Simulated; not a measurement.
# Ce4Si4Ti4, PBE +U: a self-consistent calculation at fixed positions

Program: an electronic-structure code (development build), plane waves with its own PAW datasets. The cell is a known structure type with other elements put in, at an estimated volume. It was generated, and needn't be a real material.

## Input

Lengths are in Å, energies in eV and positions fractional. Keys for the starting density, mixing and convergence are left out.

```yaml
crystal:
  lattice:
    - [4.0712474, 0.0, 0.0]
    - [2.0356237, -5.24774077, 0.0]
    - [0.0, 0.0, -11.63560249]
  atoms:
    - { symbol: Ce, position: [0.3058, 0.3884, 0.375], spin: 1.0 }
    - { symbol: Ce, position: [0.3058, 0.3884, 0.875], spin: 1.0 }
    - { symbol: Ce, position: [0.6942, 0.6116, 0.125], spin: 1.0 }
    - { symbol: Ce, position: [0.6942, 0.6116, 0.625], spin: 1.0 }
    - { symbol: Si, position: [0.5992, 0.8016, 0.375] }
    - { symbol: Si, position: [0.5992, 0.8016, 0.875] }
    - { symbol: Si, position: [0.4008, 0.1984, 0.125] }
    - { symbol: Si, position: [0.4008, 0.1984, 0.625] }
    - { symbol: Ti, position: [0.0, 0.0, 0.0], spin: 1.0 }
    - { symbol: Ti, position: [0.0, 0.0, 0.5], spin: 1.0 }
    - { symbol: Ti, position: [0.0, 0.0, 0.25], spin: 1.0 }
    - { symbol: Ti, position: [0.0, 0.0, 0.75], spin: 1.0 }
kpoints:
  mp_grid: { grid: [5, 4, 2], shift: [0.5, 0.0, 0.5] }
magnetization:
  spin_polarized: true
scf:
  occupations: { method: cold, width: 0.0122 }
hamiltonian:
  pseudopotentials: { kind: paw }
  xc: pbe
  hubbard:
    projectors: all-electron-ortho-atomic
    sites:
      - { species: Ce, l: f, u_eff: 6.28 }
      - { species: Ti, l: d, u_eff: 5.88 }
basis:
  ecutwfc: 420
```

## Result

- Free energy: -38828.8596 eV per cell, -3235.7383 eV per atom (its zero depends on the PAW datasets)
- Energy extrapolated to zero smearing: -38828.8597 eV per cell
- Valence electrons: 112
- k-points at the start of the run: 20 (the crystal's symmetry wasn't imposed)
- Spin: collinear
- Total spin moment of the cell: about 14.6 μB

Electrons near each atom are the smooth valence density's integral over a sphere (radii in Å: Ce 1.40, Si 1.40, Ti 1.40). The spheres may overlap, only waves up to 11 Å⁻¹ are summed, and the values aren't ionic charges. The spin moments are the program's own, from other spheres that don't overlap.

| Atom | Electrons | Spin moment, μB |
|---|---|---|
| Ce 1 | 9.46 | 1.16 |
| Ce 2 | 9.46 | 1.16 |
| Ce 3 | 9.46 | 1.16 |
| Ce 4 | 9.46 | 1.16 |
| Si 5 | 3.57 | -0.06 |
| Si 6 | 3.57 | -0.06 |
| Si 7 | 3.57 | -0.06 |
| Si 8 | 3.57 | -0.06 |
| Ti 9 | 10.88 | 1.63 |
| Ti 10 | 10.88 | 1.63 |
| Ti 11 | 10.86 | 1.57 |
| Ti 12 | 10.86 | 1.57 |

Long-wave Fourier components of the smooth valence density, as its integral over the cell times exp(-iG·r), in electrons:

| h k l | d, Å | Re | Im |
|---|---|---|---|
| 0 1 0 | 5.248 | 17.0 | 0.00 |
| 0 1 2 | 3.897 | 9.46 | 0.00 |
| 0 1 -2 | 3.897 | -9.38 | 0.00 |
| 1 0 0 | 3.796 | 19.0 | 0.00 |
| 1 1 0 | 3.796 | 19.0 | 0.00 |
| 1 0 2 | 3.179 | 15.8 | 0.00 |
| 1 0 -2 | 3.179 | -15.7 | 0.00 |
| 1 1 2 | 3.179 | -15.7 | 0.00 |
| 1 1 -2 | 3.179 | 15.8 | 0.00 |
| 0 0 4 | 2.909 | 6.73 | 0.00 |
| 1 2 0 | 2.653 | 39.9 | 0.00 |
| 1 -1 0 | 2.653 | 39.9 | 0.00 |
| 0 2 0 | 2.624 | 26.2 | 0.00 |
| 0 1 4 | 2.544 | 34.6 | 0.00 |

A later search on this cell and these settings reached a state 1.4 meV per atom lower, so the state above isn't the ground state. An open f shell has many self-consistent states, and a run often ends in a higher one.
